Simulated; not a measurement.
# Co2ScSn, PBE: a self-consistent calculation at fixed positions

Program: an electronic-structure code (development build), plane waves with its own PAW datasets. The cell is strained, with displaced atoms. It was generated, and needn't be a real material.

## Input

Lengths are in Å, energies in eV and positions fractional. Keys for the starting density, mixing and convergence are left out.

```yaml
crystal:
  lattice:
    - [-0.013312, 3.227827, 3.057123]
    - [3.220605, 0.02924, 3.014571]
    - [3.270152, 3.234823, -0.020307]
  atoms:
    - { symbol: Co, position: [0.262489, 0.234015, 0.243453] }
    - { symbol: Co, position: [0.773616, 0.736355, 0.706885] }
    - { symbol: Sc, position: [0.465375, 0.517386, 0.517733] }
    - { symbol: Sn, position: [0.018236, 0.010841, 0.039396] }
kpoints:
  mp_grid: { grid: [5, 5, 5], shift: [0.0, 0.0, 0.0] }
magnetization:
  spin_polarized: false
scf:
  occupations: { method: cold, width: 0.032 }
  lower_state_search: "off"
hamiltonian:
  pseudopotentials: { kind: paw }
  xc: pbe
basis:
  ecutwfc: 420
```

## Result

- Free energy: -18413.0139 eV per cell, -4603.2535 eV per atom (its zero depends on the PAW datasets)
- Energy extrapolated to zero smearing: -18413.0138 eV per cell
- Valence electrons: 59
- k-points at the start of the run: 63
- Spin: not polarised

Electrons near each atom are the smooth valence density's integral over a sphere (radii in Å: Co 1.39, Sc 1.40, Sn 1.40). The spheres may overlap, only waves up to 11 Å⁻¹ are summed, and the values aren't ionic charges.

| Atom | Electrons |
|---|---|
| Co 1 | 16.66 |
| Co 2 | 16.69 |
| Sc 3 | 9.78 |
| Sn 4 | 12.49 |

Long-wave Fourier components of the smooth valence density, as the integral over the cell of the density times exp(-iG·r), in electrons:

| h k l | d, Å | Re | Im |
|---|---|---|---|
| 0 0 1 | 3.686 | -1.29 | -1.99 |
| 1 0 0 | 3.678 | 3.21 | -2.82 |
| 1 1 1 | 3.655 | 3.23 | -3.66 |
| 0 1 0 | 3.611 | 2.33 | 0.19 |
| 0 1 1 | 3.251 | -10.4 | -10.7 |
| 1 0 1 | 3.216 | -11.3 | -3.48 |
| 1 1 0 | 3.046 | -11.0 | -0.28 |
| 1 1 2 | 2.300 | 29.7 | 1.64 |
| 1 -1 0 | 2.274 | 31.3 | -3.11 |
| 1 0 -1 | 2.245 | 30.5 | -3.25 |
| 2 1 1 | 2.220 | 30.4 | -1.62 |
| 0 1 -1 | 2.204 | 30.9 | -0.25 |
| 1 2 1 | 2.201 | 29.8 | 1.39 |
| 0 1 2 | 1.962 | 4.33 | 0.24 |

This state isn't known to be the ground state. Spin polarisation was switched off, and a magnetic state may lie much lower.
